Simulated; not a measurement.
# O6Cl2Sc2, r2SCAN: a self-consistent calculation at fixed positions

Program: an electronic-structure code (development build), plane waves with its own PAW datasets. The cell is a known structure type with other elements put in, at an estimated volume. It was generated, and needn't be a real material.

## Input

Lengths are in Å, energies in eV and positions fractional. Keys for the starting density, mixing and convergence are left out.

```yaml
crystal:
  lattice:
    - [-2.826954, 2.814233, 3.969674]
    - [2.826954, -2.814233, 3.969674]
    - [2.826954, 2.814233, -3.969674]
  atoms:
    - { symbol: O, position: [0.2218, 0.2218, 0.5] }
    - { symbol: O, position: [0.2782, 0.7782, 0.0] }
    - { symbol: O, position: [0.7782, 0.7782, 0.5] }
    - { symbol: O, position: [0.7218, 0.2218, 0.0] }
    - { symbol: Cl, position: [0.25, 0.7515, 0.5015] }
    - { symbol: Cl, position: [0.75, 0.2485, 0.4985] }
    - { symbol: Sc, position: [0.0, 0.0, 0.0] }
    - { symbol: Sc, position: [0.5, 0.5, 0.0] }
    - { symbol: O, position: [0.25, 0.3025, 0.0525] }
    - { symbol: O, position: [0.75, 0.6975, 0.9475] }
kpoints:
  mp_grid: { grid: [4, 4, 5], shift: [0.5, 0.5, 0.0] }
magnetization:
  spin_polarized: false
scf:
  occupations: { method: cold, width: 0.0701 }
  lower_state_search: "off"
hamiltonian:
  pseudopotentials: { kind: paw }
  xc: r2scan
basis:
  ecutwfc: 500
```

## Result

- Free energy: -9851.5638 eV per cell, -985.1564 eV per atom (its zero depends on the PAW datasets)
- Energy extrapolated to zero smearing: -9851.5633 eV per cell
- Valence electrons: 72
- k-points at the start of the run: 40
- Spin: not polarised

Electrons near each atom are the smooth valence density's integral over a sphere (radii in Å: O 0.95, Cl 1.28, Sc 1.40). The spheres may overlap, only waves up to 11 Å⁻¹ are summed, and the values aren't ionic charges.

| Atom | Electrons |
|---|---|
| O 1 | 5.52 |
| O 2 | 5.52 |
| O 3 | 5.52 |
| O 4 | 5.52 |
| Cl 5 | 5.76 |
| Cl 6 | 5.76 |
| Sc 7 | 10.55 |
| Sc 8 | 10.55 |
| O 9 | 5.52 |
| O 10 | 5.52 |

Long-wave Fourier components of the smooth valence density, as its integral over the cell times exp(-iG·r), in electrons:

| h k l | d, Å | Re | Im |
|---|---|---|---|
| 0 1 0 | 4.605 | 0.39 | 0.00 |
| 1 0 -1 | 4.605 | -0.39 | 0.00 |
| 0 0 1 | 3.989 | 15.9 | 0.00 |
| 1 -1 0 | 3.989 | 15.9 | 0.00 |
| 1 1 -1 | 3.970 | 15.2 | 0.00 |
| 1 -1 -1 | 2.827 | 7.93 | 0.00 |
| 1 -1 1 | 2.814 | 9.45 | 0.00 |
| 0 2 -1 | 2.814 | 10.0 | 0.00 |
| 1 1 0 | 2.814 | 10.0 | 0.00 |
| 1 1 -2 | 2.814 | 10.0 | 0.00 |
| 2 0 -1 | 2.814 | 10.0 | 0.00 |
| 0 1 1 | 2.407 | -4.64 | 0.00 |
| 1 0 -2 | 2.407 | 4.64 | 0.00 |
| 1 -2 0 | 2.407 | -4.64 | 0.00 |

This state isn't known to be the ground state.
